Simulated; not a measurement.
# Ge2Ru2Yb, PBE: a self-consistent calculation at fixed positions

Program: an electronic-structure code (development build), plane waves with its own PAW datasets. The cell is strained, with displaced atoms. It was generated, and needn't be a real material.

## Input

Lengths are in Å, energies in eV and positions fractional. Keys for the starting density, mixing and convergence are left out.

```yaml
crystal:
  lattice:
    - [0.011443, 4.085672, -0.071174]
    - [4.180471, 0.011443, 0.007143]
    - [2.087661, 2.131221, -4.914573]
  atoms:
    - { symbol: Ge, position: [0.351556, 0.33515, 0.272896] }
    - { symbol: Ge, position: [0.573539, 0.576208, 0.782383] }
    - { symbol: Ru, position: [0.788651, 0.29239, 0.456655] }
    - { symbol: Ru, position: [0.259546, 0.777008, 0.485465] }
    - { symbol: Yb, position: [0.000134, 0.999525, 0.995528] }
kpoints:
  mp_grid: { grid: [5, 5, 4], shift: [0.5, 0.0, 0.0] }
magnetization:
  spin_polarized: false
scf:
  occupations: { method: cold, width: 0.1561 }
  lower_state_search: "off"
hamiltonian:
  pseudopotentials: { kind: paw }
  xc: pbe
basis:
  ecutwfc: 420
```

## Result

- Free energy: -34142.8628 eV per cell, -6828.5726 eV per atom (its zero depends on the PAW datasets)
- Energy extrapolated to zero smearing: -34142.9334 eV per cell
- Valence electrons: 84
- k-points at the start of the run: 51
- Spin: not polarised

Electrons near each atom are the smooth valence density's integral over a sphere (radii in Å: Ge 1.40, Ru 1.40, Yb 1.40). The spheres may overlap, only waves up to 11 Å⁻¹ are summed, and the values aren't ionic charges.

| Atom | Electrons |
|---|---|
| Ge 1 | 14.29 |
| Ge 2 | 13.36 |
| Ru 3 | 15.59 |
| Ru 4 | 15.51 |
| Yb 5 | 22.10 |

Long-wave Fourier components of the smooth valence density, as its integral over the cell times exp(-iG·r), in electrons:

| h k l | d, Å | Re | Im |
|---|---|---|---|
| 0 0 1 | 4.880 | -4.75 | -4.31 |
| 0 1 0 | 3.848 | 2.25 | -4.07 |
| 0 1 1 | 3.838 | 2.20 | -1.00 |
| 1 0 1 | 3.814 | 4.09 | -0.40 |
| 1 0 0 | 3.722 | 4.39 | -4.19 |
| 1 1 1 | 2.929 | 15.5 | 10.5 |
| 1 -1 0 | 2.913 | 16.3 | -2.15 |
| 1 0 2 | 2.588 | 26.2 | -0.90 |
| 0 1 -1 | 2.572 | 27.5 | 3.84 |
| 0 1 2 | 2.563 | 28.9 | 0.36 |
| 1 1 2 | 2.537 | 29.9 | 0.52 |
| 1 -1 1 | 2.532 | 29.8 | 4.44 |
| 1 0 -1 | 2.503 | 21.6 | 4.78 |
| 1 1 0 | 2.487 | 30.8 | -4.70 |

This state isn't known to be the ground state.
